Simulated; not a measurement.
# Sb4Yb2Mg4, PBE +U: a self-consistent calculation at fixed positions

Program: an electronic-structure code (development build), plane waves with its own PAW datasets. The cell is strained, with displaced atoms. It was generated, and needn't be a real material.

## Input

Lengths are in Å, energies in eV and positions fractional. Keys for the starting density, mixing and convergence are left out.

```yaml
crystal:
  lattice:
    - [7.055859, 4.029773, -0.053154]
    - [-2.349055, 4.024753, 0.009669]
    - [-0.050934, -0.011303, 7.635824]
  atoms:
    - { symbol: Sb, position: [0.36264, 0.039766, 0.253933] }
    - { symbol: Sb, position: [0.850433, 0.496327, 0.241525] }
    - { symbol: Sb, position: [0.163549, 0.462197, 0.77516] }
    - { symbol: Sb, position: [0.65966, 0.048767, 0.744174] }
    - { symbol: Yb, position: [0.016714, 0.96057, 0.982484] }
    - { symbol: Yb, position: [0.520019, 0.491862, 0.006355] }
    - { symbol: Mg, position: [0.31578, 0.989637, 0.621705] }
    - { symbol: Mg, position: [0.844168, 0.482172, 0.641164] }
    - { symbol: Mg, position: [0.157335, 0.487922, 0.363997] }
    - { symbol: Mg, position: [0.659493, 0.008579, 0.367808] }
kpoints:
  mp_grid: { grid: [3, 4, 3], shift: [0.5, 0.0, 0.5] }
magnetization:
  spin_polarized: true
scf:
  occupations: { method: fermi_dirac }
hamiltonian:
  pseudopotentials: { kind: paw }
  xc: pbe
  hubbard:
    projectors: all-electron-ortho-atomic
    sites: [{ species: Yb, l: f, u_eff: 5.89 }]
basis:
  ecutwfc: 420
```

## Result

- Free energy: -61228.5795 eV per cell, -6122.8580 eV per atom (its zero depends on the PAW datasets)
- Energy extrapolated to zero smearing: -61228.5782 eV per cell
- Valence electrons: 148
- k-points at the start of the run: 19
- Spin: collinear, with every site's spin moment under 0.01 μB

Electrons near each atom are the smooth valence density's integral over a sphere (radii in Å: Sb 1.40, Yb 1.40, Mg 1.40). The spheres may overlap, only waves up to 11 Å⁻¹ are summed, and the values aren't ionic charges.

| Atom | Electrons |
|---|---|
| Sb 1 | 13.31 |
| Sb 2 | 13.26 |
| Sb 3 | 13.29 |
| Sb 4 | 13.28 |
| Yb 5 | 22.07 |
| Yb 6 | 22.05 |
| Mg 7 | 8.87 |
| Mg 8 | 8.93 |
| Mg 9 | 8.89 |
| Mg 10 | 8.96 |

Long-wave Fourier components of the smooth valence density, as its integral over the cell times exp(-iG·r), in electrons:

| h k l | d, Å | Re | Im |
|---|---|---|---|
| 1 0 0 | 8.125 | 0.48 | 0.26 |
| 0 0 1 | 7.635 | 21.6 | 1.16 |
| 1 0 -1 | 5.601 | 0.52 | -4.62 |
| 1 0 1 | 5.528 | 2.13 | 4.86 |
| 0 1 0 | 4.660 | -1.12 | -7.22 |
| 2 0 0 | 4.062 | 7.37 | -8.36 |
| 1 -1 0 | 4.059 | -4.11 | -10.7 |
| 1 1 0 | 4.026 | -3.26 | 3.10 |
| 0 1 1 | 3.985 | -2.51 | 6.82 |
| 0 1 -1 | 3.970 | -6.33 | 1.80 |
| 0 0 2 | 3.818 | -8.37 | 4.59 |
| 2 0 -1 | 3.606 | 25.3 | -4.08 |
| 1 -1 -1 | 3.599 | 59.7 | -9.16 |
| 1 -1 1 | 3.569 | 31.1 | -7.49 |

This state isn't known to be the ground state.
